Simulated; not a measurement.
# BAs, a composed functional: a self-consistent calculation at fixed positions

Program: an electronic-structure code (development build), plane waves with its own PAW datasets. The cell matches entry 9008833 of the Crystallography Open Database, at 1.019 times its volume per atom.

## Input

Lengths are in Å, energies in eV and positions fractional. Keys for the starting density, mixing and convergence are left out.

```yaml
crystal:
  lattice:
    - [0.0, 2.40348685, 2.40348685]
    - [2.40348685, 0.0, 2.40348685]
    - [2.40348685, 2.40348685, 0.0]
  atoms:
    - { symbol: B, position: [0.0, 0.0, 0.0] }
    - { symbol: As, position: [0.25, 0.25, 0.25] }
kpoints:
  mp_grid: { grid: [4, 4, 4], shift: [0, 0, 0] }
magnetization:
  spin_polarized: false
scf:
  occupations: { method: fermi_dirac, width: 0.0741 }
hamiltonian:
  pseudopotentials: { kind: paw }
  xc:
    exchange: pbe
    correlation: pbe
    exx: { coeff: 0.484, omega: 0.268 }
basis:
  ecutwfc: 420
```

## Result

The hybrid ran on the mesh above. Its free energy and density were then corrected to a 6×6×6 mesh, by adding the change that a PBE run showed between the two meshes.

- Free energy: -5014.8080 eV per cell, -2507.4040 eV per atom (its zero depends on the PAW datasets)
- Valence electrons: 18
- k-points at the start of the run: 8
- Spin: not polarised

Electrons near each atom are the smooth valence density's integral over a sphere (radii in Å: B 1.15, As 1.40). The spheres may overlap, only waves up to 11 Å⁻¹ are summed, and the values aren't ionic charges.

| Atom | Electrons |
|---|---|
| B 1 | 3.03 |
| As 2 | 14.55 |

Long-wave Fourier components of the smooth valence density, as its integral over the cell times exp(-iG·r), in electrons:

| h k l | d, Å | Re | Im |
|---|---|---|---|
| 0 0 1 | 2.775 | 1.27 | -9.54 |
| 0 1 0 | 2.775 | 1.27 | -9.54 |
| 1 0 0 | 2.775 | 1.27 | -9.54 |
| 1 1 1 | 2.775 | 1.27 | 9.54 |
| 0 1 1 | 2.404 | -7.65 | 0.00 |
| 1 0 1 | 2.404 | -7.65 | 0.00 |
| 1 1 0 | 2.404 | -7.65 | 0.00 |
| 0 1 -1 | 1.700 | 6.13 | 0.00 |
| 1 0 -1 | 1.700 | 6.13 | 0.00 |
| 1 1 2 | 1.700 | 6.13 | 0.00 |
| 1 2 1 | 1.700 | 6.13 | 0.00 |
| 1 -1 0 | 1.700 | 6.13 | 0.00 |
| 2 1 1 | 1.700 | 6.13 | 0.00 |
| 0 1 2 | 1.449 | -0.07 | 4.80 |

This state isn't known to be the ground state.
